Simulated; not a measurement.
# Ba2Zn2Cl2, HSE06: a self-consistent calculation at fixed positions

Program: an electronic-structure code (development build), plane waves with its own PAW datasets. The cell is a known structure type with other elements put in, at an estimated volume. It was generated, and needn't be a real material.

## Input

Lengths are in Å, energies in eV and positions fractional. Keys for the starting density, mixing and convergence are left out.

```yaml
crystal:
  lattice:
    - [4.533668, 0.0, 0.0]
    - [0.0, 4.533668, 0.0]
    - [0.0, 0.0, 7.407322]
  atoms:
    - { symbol: Ba, position: [0.0, 0.5, 0.215] }
    - { symbol: Ba, position: [0.5, 0.0, 0.785] }
    - { symbol: Zn, position: [0.0, 0.0, 0.0] }
    - { symbol: Zn, position: [0.5, 0.5, 0.0] }
    - { symbol: Cl, position: [0.0, 0.5, 0.65] }
    - { symbol: Cl, position: [0.5, 0.0, 0.35] }
kpoints:
  mp_grid: { grid: [2, 2, 1], shift: [0, 0, 0] }
magnetization:
  spin_polarized: false
scf:
  occupations: { method: fermi_dirac, width: 0.037 }
hamiltonian:
  pseudopotentials: { kind: paw }
  xc: hse06
basis:
  ecutwfc: 420
```

## Result

The hybrid ran on the mesh above. Its free energy and density were then corrected to a 4×4×3 mesh, by adding the change that a PBE run showed between the two meshes.

- Free energy: -20709.6690 eV per cell, -3451.6115 eV per atom (its zero depends on the PAW datasets)
- Valence electrons: 58
- k-points at the start of the run: 3
- Spin: not polarised

Electrons near each atom are the smooth valence density's integral over a sphere (radii in Å: Ba 1.40, Zn 1.40, Cl 1.28). The spheres may overlap, only waves up to 11 Å⁻¹ are summed, and the values aren't ionic charges.

| Atom | Electrons |
|---|---|
| Ba 1 | 7.53 |
| Ba 2 | 7.53 |
| Zn 3 | 11.37 |
| Zn 4 | 11.37 |
| Cl 5 | 6.21 |
| Cl 6 | 6.21 |

Long-wave Fourier components of the smooth valence density, as its integral over the cell times exp(-iG·r), in electrons:

| h k l | d, Å | Re | Im |
|---|---|---|---|
| 0 0 1 | 7.407 | 18.7 | 0.00 |
| 0 1 1 | 3.867 | 0.00 | 2.14 |
| 0 1 -1 | 3.867 | 0.00 | -2.14 |
| 1 0 1 | 3.867 | 0.00 | -2.14 |
| 1 0 -1 | 3.867 | 0.00 | 2.14 |
| 0 0 2 | 3.704 | 7.89 | 0.00 |
| 1 1 0 | 3.206 | 1.83 | 0.00 |
| 1 -1 0 | 3.206 | 1.83 | 0.00 |
| 1 1 1 | 2.942 | 19.3 | 0.00 |
| 1 1 -1 | 2.942 | 19.3 | 0.00 |
| 1 -1 1 | 2.942 | 19.3 | 0.00 |
| 1 -1 -1 | 2.942 | 19.3 | 0.00 |
| 0 1 2 | 2.868 | 0.00 | 8.87 |
| 0 1 -2 | 2.868 | 0.00 | -8.87 |

This state isn't known to be the ground state.
